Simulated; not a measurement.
# H8Ru2Mg4, r2SCAN: a self-consistent calculation at fixed positions

Program: an electronic-structure code (development build), plane waves with its own PAW datasets. The cell matches entry 1539834 of the Crystallography Open Database, at 1.001 times its volume per atom.

## Input

Lengths are in Å, energies in eV and positions fractional. Keys for the starting density, mixing and convergence are left out.

```yaml
crystal:
  lattice:
    - [3.486139, 4.185767, 0.0]
    - [3.486139, -4.185767, 0.0]
    - [0.0, 0.0, -4.80088]
  atoms:
    - { symbol: H, position: [0.277, 0.723, 0.515] }
    - { symbol: H, position: [0.723, 0.277, 0.015] }
    - { symbol: H, position: [0.723, 0.277, 0.485] }
    - { symbol: H, position: [0.277, 0.723, 0.985] }
    - { symbol: Ru, position: [0.135, 0.865, 0.75] }
    - { symbol: Ru, position: [0.865, 0.135, 0.25] }
    - { symbol: H, position: [0.8779, 0.6541, 0.75] }
    - { symbol: H, position: [0.1221, 0.3459, 0.25] }
    - { symbol: H, position: [0.6541, 0.8779, 0.25] }
    - { symbol: H, position: [0.3459, 0.1221, 0.75] }
    - { symbol: Mg, position: [0.649, 0.931, 0.75] }
    - { symbol: Mg, position: [0.351, 0.069, 0.25] }
    - { symbol: Mg, position: [0.931, 0.649, 0.25] }
    - { symbol: Mg, position: [0.069, 0.351, 0.75] }
kpoints:
  mp_grid: { grid: [4, 4, 4], shift: [0.0, 0.0, 0.5] }
magnetization:
  spin_polarized: false
scf:
  occupations: { method: fermi_dirac }
  lower_state_search: "off"
hamiltonian:
  pseudopotentials: { kind: paw }
  xc: r2scan
basis:
  ecutwfc: 500
```

## Result

- Free energy: -19620.0900 eV per cell, -1401.4350 eV per atom (its zero depends on the PAW datasets)
- Energy extrapolated to zero smearing: -19620.0899 eV per cell
- Valence electrons: 80
- k-points at the start of the run: 14
- Spin: not polarised

Electrons near each atom are the smooth valence density's integral over a sphere (radii in Å: H 0.66, Ru 1.40, Mg 1.40). The spheres may overlap, only waves up to 11 Å⁻¹ are summed, and the values aren't ionic charges.

| Atom | Electrons |
|---|---|
| H 1 | 0.72 |
| H 2 | 0.72 |
| H 3 | 0.72 |
| H 4 | 0.72 |
| Ru 5 | 15.77 |
| Ru 6 | 15.77 |
| H 7 | 0.74 |
| H 8 | 0.74 |
| H 9 | 0.74 |
| H 10 | 0.74 |
| Mg 11 | 9.06 |
| Mg 12 | 9.06 |
| Mg 13 | 9.06 |
| Mg 14 | 9.06 |

Long-wave Fourier components of the smooth valence density, as the integral over the cell of the density times exp(-iG·r), in electrons:

| h k l | d, Å | Re | Im |
|---|---|---|---|
| 0 1 0 | 5.357 | 23.3 | 0.00 |
| 1 0 0 | 5.357 | 23.3 | 0.00 |
| 1 -1 0 | 4.186 | -12.2 | 0.00 |
| 0 1 1 | 3.575 | -11.4 | 0.00 |
| 0 1 -1 | 3.575 | 11.4 | 0.00 |
| 1 0 1 | 3.575 | 11.4 | 0.00 |
| 1 0 -1 | 3.575 | -11.4 | 0.00 |
| 1 1 0 | 3.486 | -4.37 | 0.00 |
| 1 -1 1 | 3.155 | -5.57 | 0.00 |
| 1 -1 -1 | 3.155 | 5.57 | 0.00 |
| 0 2 0 | 2.679 | -0.26 | 0.00 |
| 2 0 0 | 2.679 | -0.26 | 0.00 |
| 1 -2 0 | 2.591 | -18.5 | 0.00 |
| 2 -1 0 | 2.591 | -18.5 | 0.00 |

This state isn't known to be the ground state.
